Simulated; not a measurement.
# Y2O2Br2, r2SCAN with spin-orbit coupling: a self-consistent calculation at fixed positions

Program: an electronic-structure code (development build), plane waves with its own PAW datasets. The cell is a known structure type with other elements put in, at an estimated volume. It was generated, and needn't be a real material.

## Input

Lengths are in Å, energies in eV and positions fractional. Keys for the starting density, mixing and convergence are left out.

```yaml
crystal:
  lattice:
    - [3.870048, 0.0, 0.0]
    - [0.0, 3.870048, 0.0]
    - [0.0, 0.0, 8.006655]
  atoms:
    - { symbol: "Y", position: [0.0, 0.5, 0.153] }
    - { symbol: "Y", position: [0.5, 0.0, 0.847] }
    - { symbol: O, position: [0.0, 0.0, 0.0] }
    - { symbol: O, position: [0.5, 0.5, 0.0] }
    - { symbol: Br, position: [0.0, 0.5, 0.65] }
    - { symbol: Br, position: [0.5, 0.0, 0.35] }
kpoints:
  mp_grid: { grid: [5, 5, 3], shift: [0.0, 0.0, 0.5] }
magnetization:
  noncollinear: true
  spin_orbit: true
scf:
  occupations: { method: fermi_dirac, width: 0.0475 }
hamiltonian:
  pseudopotentials: { kind: paw_fr }
  xc: r2scan
basis:
  ecutwfc: 500
```

## Result

- Free energy: -14439.9931 eV per cell, -2406.6655 eV per atom (its zero depends on the PAW datasets)
- Energy extrapolated to zero smearing: -14439.9931 eV per cell
- Valence electrons: 48
- k-points at the start of the run: 12
- Spin: spinor wavefunctions, with every site's spin moment under 0.01 μB

Electrons near each atom are the smooth valence density's integral over a sphere (radii in Å: Y 1.40, O 0.95, Br 1.40). The spheres may overlap, only waves up to 11 Å⁻¹ are summed, and the values aren't ionic charges.

| Atom | Electrons |
|---|---|
| Y 1 | 8.84 |
| Y 2 | 8.84 |
| O 3 | 5.76 |
| O 4 | 5.76 |
| Br 5 | 6.15 |
| Br 6 | 6.15 |

Long-wave Fourier components of the smooth valence density, as its integral over the cell times exp(-iG·r), in electrons:

| h k l | d, Å | Re | Im |
|---|---|---|---|
| 0 0 1 | 8.007 | 15.4 | 0.00 |
| 0 0 2 | 4.003 | 3.34 | 0.00 |
| 0 1 1 | 3.484 | 0.00 | 3.89 |
| 0 1 -1 | 3.484 | 0.00 | -3.89 |
| 1 0 1 | 3.484 | 0.00 | -3.89 |
| 1 0 -1 | 3.484 | 0.00 | 3.89 |
| 0 1 2 | 2.783 | 0.00 | 13.8 |
| 0 1 -2 | 2.783 | 0.00 | -13.8 |
| 1 0 2 | 2.783 | 0.00 | -13.8 |
| 1 0 -2 | 2.783 | 0.00 | 13.8 |
| 1 1 0 | 2.736 | -5.49 | 0.00 |
| 1 -1 0 | 2.736 | -5.49 | 0.00 |
| 0 0 3 | 2.669 | 3.78 | 0.00 |
| 1 1 1 | 2.590 | 5.64 | 0.00 |

This state isn't known to be the ground state.
